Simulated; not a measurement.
# Cs2InNaF6, PBE: a self-consistent calculation at fixed positions

Program: an electronic-structure code (development build), plane waves with its own PAW datasets. The cell matches entry 1539079 of the Crystallography Open Database, at 1.003 times its volume per atom.

## Input

Lengths are in Å, energies in eV and positions fractional. Keys for the starting density, mixing and convergence are left out.

```yaml
crystal:
  lattice:
    - [0.0, 4.456282, 4.456282]
    - [4.456282, 0.0, 4.456282]
    - [4.456282, 4.456282, 0.0]
  atoms:
    - { symbol: Cs, position: [0.25, 0.25, 0.25] }
    - { symbol: Cs, position: [0.75, 0.75, 0.75] }
    - { symbol: In, position: [0.0, 0.0, 0.0] }
    - { symbol: Na, position: [0.5, 0.5, 0.5] }
    - { symbol: F, position: [0.771, 0.229, 0.229] }
    - { symbol: F, position: [0.229, 0.771, 0.229] }
    - { symbol: F, position: [0.229, 0.771, 0.771] }
    - { symbol: F, position: [0.771, 0.229, 0.771] }
    - { symbol: F, position: [0.229, 0.229, 0.771] }
    - { symbol: F, position: [0.771, 0.771, 0.229] }
kpoints:
  mp_grid: { grid: [4, 4, 4], shift: [0.0, 0.0, 0.0] }
magnetization:
  spin_polarized: false
scf:
  occupations: { method: fermi_dirac, width: 0.0289 }
  lower_state_search: "off"
hamiltonian:
  pseudopotentials: { kind: paw }
  xc: pbe
total_charge: 2
basis:
  ecutwfc: 420
```

## Result

- Free energy: -23290.3883 eV per cell, -2329.0388 eV per atom (its zero depends on the PAW datasets)
- Energy extrapolated to zero smearing: -23290.3356 eV per cell
- Valence electrons: 80
- k-points at the start of the run: 8
- Spin: not polarised

Electrons near each atom are the smooth valence density's integral over a sphere (radii in Å: Cs 1.40, In 1.40, Na 1.40, F 0.96). The spheres may overlap, only waves up to 11 Å⁻¹ are summed, and the values aren't ionic charges.

| Atom | Electrons |
|---|---|
| Cs 1 | 6.60 |
| Cs 2 | 6.60 |
| In 3 | 11.80 |
| Na 4 | 8.21 |
| F 5 | 6.58 |
| F 6 | 6.58 |
| F 7 | 6.58 |
| F 8 | 6.58 |
| F 9 | 6.58 |
| F 10 | 6.58 |

Long-wave Fourier components of the smooth valence density, as its integral over the cell times exp(-iG·r), in electrons:

| h k l | d, Å | Re | Im |
|---|---|---|---|
| 0 0 1 | 5.146 | 7.49 | 0.00 |
| 0 1 0 | 5.146 | 7.49 | 0.00 |
| 1 0 0 | 5.146 | 7.49 | 0.00 |
| 1 1 1 | 5.146 | 7.49 | 0.00 |
| 0 1 1 | 4.456 | 19.6 | 0.00 |
| 1 0 1 | 4.456 | 19.6 | 0.00 |
| 1 1 0 | 4.456 | 19.6 | 0.00 |
| 1 1 2 | 3.151 | 10.7 | 0.00 |
| 1 2 1 | 3.151 | 10.7 | 0.00 |
| 1 -1 0 | 3.151 | 10.7 | 0.00 |
| 2 1 1 | 3.151 | 10.7 | 0.00 |
| 0 1 -1 | 3.151 | 10.7 | 0.00 |
| 1 0 -1 | 3.151 | 10.7 | 0.00 |
| 0 1 2 | 2.687 | -0.80 | 0.00 |

This state isn't known to be the ground state.
